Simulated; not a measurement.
# AuNiF6, r2SCAN: a self-consistent calculation at fixed positions

Program: an electronic-structure code (development build), plane waves with its own PAW datasets. The cell is disordered. It was generated, and needn't be a real material.

## Input

Lengths are in Å, energies in eV and positions fractional. Keys for the starting density, mixing and convergence are left out.

```yaml
crystal:
  lattice:
    - [5.022375, 0.582607, -0.136211]
    - [0.437498, 4.633387, -0.775502]
    - [-0.659998, 0.337164, 4.30774]
  atoms:
    - { symbol: Au, position: [0.499028, 0.452417, 0.673962] }
    - { symbol: Ni, position: [0.413854, 0.015393, 0.110215] }
    - { symbol: F, position: [0.694002, 0.904115, 0.623964] }
    - { symbol: F, position: [0.907377, 0.104598, 0.997986] }
    - { symbol: F, position: [0.992374, 0.910757, 0.392722] }
    - { symbol: F, position: [0.8532, 0.707903, 0.006272] }
    - { symbol: F, position: [0.237603, 0.569859, 0.137975] }
    - { symbol: F, position: [0.029486, 0.361254, 0.748764] }
kpoints:
  mp_grid: { grid: [4, 4, 4], shift: [0.0, 0.0, 0.0] }
magnetization:
  spin_polarized: false
scf:
  occupations: { method: methfessel_paxton, width: 0.0149 }
  lower_state_search: "off"
hamiltonian:
  pseudopotentials: { kind: paw }
  xc: r2scan
basis:
  ecutwfc: 500
```

## Result

- Free energy: -23846.2197 eV per cell, -2980.7775 eV per atom (its zero depends on the PAW datasets)
- Energy extrapolated to zero smearing: -23846.2197 eV per cell
- Valence electrons: 79
- k-points at the start of the run: 36
- Spin: not polarised

Electrons near each atom are the smooth valence density's integral over a sphere (radii in Å: Au 1.40, Ni 1.38, F 0.96). The spheres may overlap, only waves up to 11 Å⁻¹ are summed, and the values aren't ionic charges.

| Atom | Electrons |
|---|---|
| Au 1 | 17.40 |
| Ni 2 | 16.58 |
| F 3 | 6.54 |
| F 4 | 6.49 |
| F 5 | 6.47 |
| F 6 | 6.49 |
| F 7 | 6.56 |
| F 8 | 6.51 |

Long-wave Fourier components of the smooth valence density, as its integral over the cell times exp(-iG·r), in electrons:

| h k l | d, Å | Re | Im |
|---|---|---|---|
| 1 0 0 | 4.889 | -8.88 | -0.92 |
| 0 1 0 | 4.603 | 5.01 | 0.99 |
| 0 0 1 | 4.299 | 11.9 | 5.07 |
| 1 1 0 | 3.738 | -2.24 | 8.14 |
| 1 0 -1 | 3.501 | 13.4 | -2.15 |
| 0 1 -1 | 3.253 | 0.43 | 18.3 |
| 1 1 -1 | 3.093 | -13.5 | -12.5 |
| 1 -1 0 | 3.064 | 6.24 | 1.51 |
| 0 1 1 | 3.041 | 16.5 | -18.3 |
| 1 0 1 | 3.011 | -9.19 | -8.20 |
| 1 1 1 | 2.610 | -11.7 | 0.34 |
| 1 -1 -1 | 2.556 | -5.10 | -14.9 |
| 2 0 0 | 2.445 | 16.7 | 14.6 |
| 1 -1 1 | 2.439 | -20.7 | 9.66 |

This state isn't known to be the ground state.
